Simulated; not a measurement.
# IrCe2In8, PBE: a self-consistent calculation at fixed positions

Program: an electronic-structure code (development build), plane waves with its own PAW datasets. The cell is strained, with displaced atoms. It was generated, and needn't be a real material.

## Input

Lengths are in Å, energies in eV and positions fractional. Keys for the starting density, mixing and convergence are left out.

```yaml
crystal:
  lattice:
    - [4.390986, 0.019777, 0.187357]
    - [0.019777, 4.617738, 0.01134]
    - [0.489149, 0.029607, 12.529083]
  atoms:
    - { symbol: Ir, position: [0.011363, 0.978039, 0.486459] }
    - { symbol: Ce, position: [0.972801, 0.952169, 0.790083] }
    - { symbol: Ce, position: [0.003353, 0.009885, 0.174721] }
    - { symbol: In, position: [0.452526, 0.999041, 0.993384] }
    - { symbol: In, position: [0.9998, 0.468925, 0.035963] }
    - { symbol: In, position: [0.983787, 0.487209, 0.599492] }
    - { symbol: In, position: [0.509409, 0.989726, 0.619816] }
    - { symbol: In, position: [0.972744, 0.517423, 0.361116] }
    - { symbol: In, position: [0.475523, 0.958158, 0.375215] }
    - { symbol: In, position: [0.499909, 0.479054, 0.792518] }
    - { symbol: In, position: [0.499852, 0.471735, 0.228126] }
kpoints:
  mp_grid: { grid: [4, 4, 2], shift: [0.0, 0.0, 0.5] }
magnetization:
  spin_polarized: false
scf:
  occupations: { method: fermi_dirac }
  lower_state_search: "off"
hamiltonian:
  pseudopotentials: { kind: paw }
  xc: pbe
basis:
  ecutwfc: 420
```

## Result

- Free energy: -69870.2710 eV per cell, -6351.8428 eV per atom (its zero depends on the PAW datasets)
- Energy extrapolated to zero smearing: -69870.0398 eV per cell
- Valence electrons: 145
- k-points at the start of the run: 16
- Spin: not polarised

Electrons near each atom are the smooth valence density's integral over a sphere (radii in Å: Ir 1.40, Ce 1.40, In 1.40). The spheres may overlap, only waves up to 11 Å⁻¹ are summed, and the values aren't ionic charges.

| Atom | Electrons |
|---|---|
| Ir 1 | 16.21 |
| Ce 2 | 9.42 |
| Ce 3 | 9.55 |
| In 4 | 11.53 |
| In 5 | 11.59 |
| In 6 | 11.60 |
| In 7 | 11.65 |
| In 8 | 11.69 |
| In 9 | 11.80 |
| In 10 | 11.55 |
| In 11 | 11.69 |

Long-wave Fourier components of the smooth valence density, as its integral over the cell times exp(-iG·r), in electrons:

| h k l | d, Å | Re | Im |
|---|---|---|---|
| 0 0 1 | 12.497 | -14.9 | -5.67 |
| 0 0 2 | 6.248 | 4.17 | -1.47 |
| 0 1 0 | 4.618 | 8.65 | 2.21 |
| 1 0 0 | 4.380 | 8.60 | -1.00 |
| 0 1 1 | 4.337 | -11.7 | -2.53 |
| 0 1 -1 | 4.325 | -10.3 | -9.74 |
| 1 0 1 | 4.243 | -13.7 | -7.36 |
| 0 0 3 | 4.166 | 5.82 | -5.22 |
| 1 0 -1 | 4.032 | -9.54 | 1.59 |
| 1 0 2 | 3.733 | 20.3 | -10.8 |
| 0 1 2 | 3.721 | 13.9 | 2.59 |
| 0 1 -2 | 3.706 | 24.7 | -0.75 |
| 1 0 -2 | 3.457 | 17.7 | 2.13 |
| 1 1 0 | 3.192 | -10.8 | -4.17 |

This state isn't known to be the ground state.
